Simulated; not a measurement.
# PbRh2Hf, PBE: a self-consistent calculation at fixed positions

Program: an electronic-structure code (development build), plane waves with its own PAW datasets. The cell is a known structure type with other elements put in, then strained and with its atoms displaced. It was generated, and needn't be a real material.

## Input

Lengths are in Å, energies in eV and positions fractional. Keys for the starting density, mixing and convergence are left out.

```yaml
crystal:
  lattice:
    - [-0.007194, 3.244052, 3.247405]
    - [3.24633, -0.015159, 3.255371]
    - [3.225993, 3.23168, 0.005178]
  atoms:
    - { symbol: Pb, position: [0.993104, 0.04074, 0.984771] }
    - { symbol: Rh, position: [0.238371, 0.262662, 0.259008] }
    - { symbol: Rh, position: [0.768707, 0.731554, 0.752319] }
    - { symbol: Hf, position: [0.513703, 0.460622, 0.519081] }
kpoints:
  mp_grid: { grid: [5, 5, 5], shift: [0.0, 0.5, 0.0] }
magnetization:
  spin_polarized: false
scf:
  occupations: { method: fermi_dirac }
  lower_state_search: "off"
hamiltonian:
  pseudopotentials: { kind: paw }
  xc: pbe
basis:
  ecutwfc: 420
```

## Result

- Free energy: -40434.9460 eV per cell, -10108.7365 eV per atom (its zero depends on the PAW datasets)
- Energy extrapolated to zero smearing: -40434.8950 eV per cell
- Valence electrons: 74
- k-points at the start of the run: 63
- Spin: not polarised

Electrons near each atom are the smooth valence density's integral over a sphere (radii in Å: Pb 1.40, Rh 1.40, Hf 1.40). The spheres may overlap, only waves up to 11 Å⁻¹ are summed, and the values aren't ionic charges.

| Atom | Electrons |
|---|---|
| Pb 1 | 12.34 |
| Rh 2 | 16.44 |
| Rh 3 | 16.44 |
| Hf 4 | 24.07 |

Long-wave Fourier components of the smooth valence density, as its integral over the cell times exp(-iG·r), in electrons:

| h k l | d, Å | Re | Im |
|---|---|---|---|
| 0 1 0 | 3.763 | -12.8 | -7.21 |
| 1 0 0 | 3.751 | -8.10 | 2.04 |
| 1 1 1 | 3.740 | -10.0 | -1.91 |
| 0 0 1 | 3.732 | -11.0 | 3.24 |
| 1 1 0 | 3.249 | 3.00 | 1.33 |
| 1 0 1 | 3.245 | 3.06 | -1.30 |
| 0 1 1 | 3.240 | 3.33 | 1.44 |
| 1 -1 0 | 2.303 | 34.4 | -3.68 |
| 1 2 1 | 2.299 | 34.5 | 1.72 |
| 0 1 -1 | 2.297 | 34.3 | 4.09 |
| 2 1 1 | 2.295 | 35.4 | -2.01 |
| 1 0 -1 | 2.289 | 35.3 | 0.41 |
| 1 1 2 | 2.283 | 35.2 | -2.42 |
| 1 -1 1 | 1.963 | -4.64 | 6.61 |

This state isn't known to be the ground state.
